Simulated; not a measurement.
# Fe, r2SCAN: a self-consistent calculation at fixed positions

Program: an electronic-structure code (development build), plane waves with its own PAW datasets. The cell is a known structure type with other elements put in, then strained and with its atoms displaced. It was generated, and needn't be a real material.

## Input

Lengths are in Å, energies in eV and positions fractional. Keys for the starting density, mixing and convergence are left out.

```yaml
crystal:
  lattice:
    - [-1.452144, 1.468965, 1.264836]
    - [1.4807, -1.426401, 1.247823]
    - [1.465159, 1.439416, -1.21314]
  atoms:
    - { symbol: Fe, position: [0.993193, 0.001929, 0.990492] }
kpoints:
  mp_grid: { grid: [9, 9, 8], shift: [0.0, 0.0, 0.0] }
magnetization:
  spin_polarized: true
scf:
  occupations: { method: tetrahedron }
hamiltonian:
  pseudopotentials: { kind: paw }
  xc: r2scan
basis:
  ecutwfc: 500
```

## Result

- Free energy: -4485.7658 eV per cell, -4485.7658 eV per atom (its zero depends on the PAW datasets)
- Valence electrons: 16
- k-points at the start of the run: 325
- Spin: collinear
- Total spin moment of the cell: about 2.5 μB

Electrons near each atom are the smooth valence density's integral over a sphere (radii in Å: Fe 1.40). The spheres may overlap, only waves up to 11 Å⁻¹ are summed, and the values aren't ionic charges. The spin moments are the program's own, from other spheres that don't overlap.

| Atom | Electrons | Spin moment, μB |
|---|---|---|
| Fe 1 | 16.24 | 2.65 |

Long-wave Fourier components of the smooth valence density, as its integral over the cell times exp(-iG·r), in electrons:

| h k l | d, Å | Re | Im |
|---|---|---|---|
| 0 0 1 | 2.078 | 8.66 | 0.52 |
| 1 -1 0 | 2.060 | 8.59 | 0.47 |
| 1 0 0 | 1.934 | 8.08 | 0.35 |
| 0 1 0 | 1.933 | 8.08 | -0.10 |
| 1 0 -1 | 1.890 | 7.88 | -0.13 |
| 0 1 -1 | 1.869 | 7.77 | -0.56 |
| 1 -1 -1 | 1.473 | 5.76 | -0.03 |
| 1 -1 1 | 1.454 | 5.61 | 0.65 |
| 1 1 -1 | 1.256 | 4.38 | -0.13 |
| 0 1 1 | 1.185 | 3.88 | 0.18 |
| 1 0 1 | 1.180 | 3.83 | 0.39 |
| 2 -1 0 | 1.164 | 3.72 | 0.36 |
| 1 -2 0 | 1.163 | 3.73 | 0.25 |
| 2 -1 -1 | 1.159 | 3.68 | 0.14 |

This state isn't known to be the ground state.
